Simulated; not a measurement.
# Cu2Al2Br8, a composed functional +U: a self-consistent calculation at fixed positions

Program: an electronic-structure code (development build), plane waves with its own PAW datasets. The cell is strained, with displaced atoms. It was generated, and needn't be a real material.

## Input

Lengths are in Å, energies in eV and positions fractional. Keys for the starting density, mixing and convergence are left out.

```yaml
crystal:
  lattice:
    - [5.68343, 0.001603, -0.001171]
    - [0.001603, 5.720601, -0.027927]
    - [-0.002166, -0.051666, 10.571061]
  atoms:
    - { symbol: Cu, position: [0.475708, 0.512529, 0.523784] }
    - { symbol: Cu, position: [0.498184, 0.506331, 0.999098] }
    - { symbol: Al, position: [0.533631, 0.022312, 0.255695] }
    - { symbol: Al, position: [0.996024, 0.490252, 0.755847] }
    - { symbol: Br, position: [0.692981, 0.256152, 0.397131] }
    - { symbol: Br, position: [0.251111, 0.26386, 0.635399] }
    - { symbol: Br, position: [0.312511, 0.790024, 0.371845] }
    - { symbol: Br, position: [0.756982, 0.804113, 0.639796] }
    - { symbol: Br, position: [0.733807, 0.819647, 0.137862] }
    - { symbol: Br, position: [0.221077, 0.70518, 0.851758] }
    - { symbol: Br, position: [0.23978, 0.250363, 0.125486] }
    - { symbol: Br, position: [0.804104, 0.22642, 0.840247] }
kpoints:
  mp_grid: { grid: [3, 3, 2], shift: [0.5, 0.0, 0.5] }
magnetization:
  spin_polarized: false
scf:
  occupations: { method: methfessel_paxton, width: 0.1313 }
  lower_state_search: "off"
hamiltonian:
  pseudopotentials: { kind: paw }
  xc: { exchange: { b88: 0.66, pbe: 0.34 }, correlation: pbesol }
  hubbard:
    projectors: all-electron-ortho-atomic
    sites: [{ species: Cu, l: d, u_eff: 2.97 }]
basis:
  ecutwfc: 420
```

## Result

- Free energy: -36742.3928 eV per cell, -3061.8661 eV per atom (its zero depends on the PAW datasets)
- Energy extrapolated to zero smearing: -36742.3928 eV per cell
- Valence electrons: 100
- k-points at the start of the run: 9
- Spin: not polarised

Electrons near each atom are the smooth valence density's integral over a sphere (radii in Å: Cu 1.40, Al 1.40, Br 1.40). The spheres may overlap, only waves up to 11 Å⁻¹ are summed, and the values aren't ionic charges.

| Atom | Electrons |
|---|---|
| Cu 1 | 18.65 |
| Cu 2 | 18.20 |
| Al 3 | 2.92 |
| Al 4 | 3.00 |
| Br 5 | 6.27 |
| Br 6 | 6.26 |
| Br 7 | 6.25 |
| Br 8 | 6.08 |
| Br 9 | 6.28 |
| Br 10 | 6.31 |
| Br 11 | 6.10 |
| Br 12 | 6.24 |

Eigenvalues of the Hubbard occupation matrices (for one spin):

- Cu 1 3d: 0.98 0.99 0.99 0.99 1.00
- Cu 2 3d: 0.99 0.99 1.00 1.00 1.00

Long-wave Fourier components of the smooth valence density, as the integral over the cell of the density times exp(-iG·r), in electrons:

| h k l | d, Å | Re | Im |
|---|---|---|---|
| 0 0 1 | 10.571 | -1.85 | 5.28 |
| 0 1 0 | 5.720 | -30.7 | 0.57 |
| 1 0 0 | 5.683 | -35.8 | -2.75 |
| 0 0 2 | 5.285 | 25.3 | -5.35 |
| 0 1 -1 | 5.052 | -1.45 | 7.44 |
| 0 1 1 | 5.011 | -0.38 | -7.81 |
| 1 0 -1 | 5.007 | 3.53 | -4.22 |
| 1 0 1 | 5.005 | 4.01 | 6.51 |
| 1 1 0 | 4.033 | 29.2 | 4.04 |
| 1 -1 0 | 4.031 | 30.0 | 10.2 |
| 0 1 -2 | 3.901 | -31.3 | -1.58 |
| 1 0 -2 | 3.871 | -31.7 | -6.43 |
| 1 0 2 | 3.870 | -32.5 | 0.65 |
| 0 1 2 | 3.863 | -31.9 | 2.61 |

This state isn't known to be the ground state.
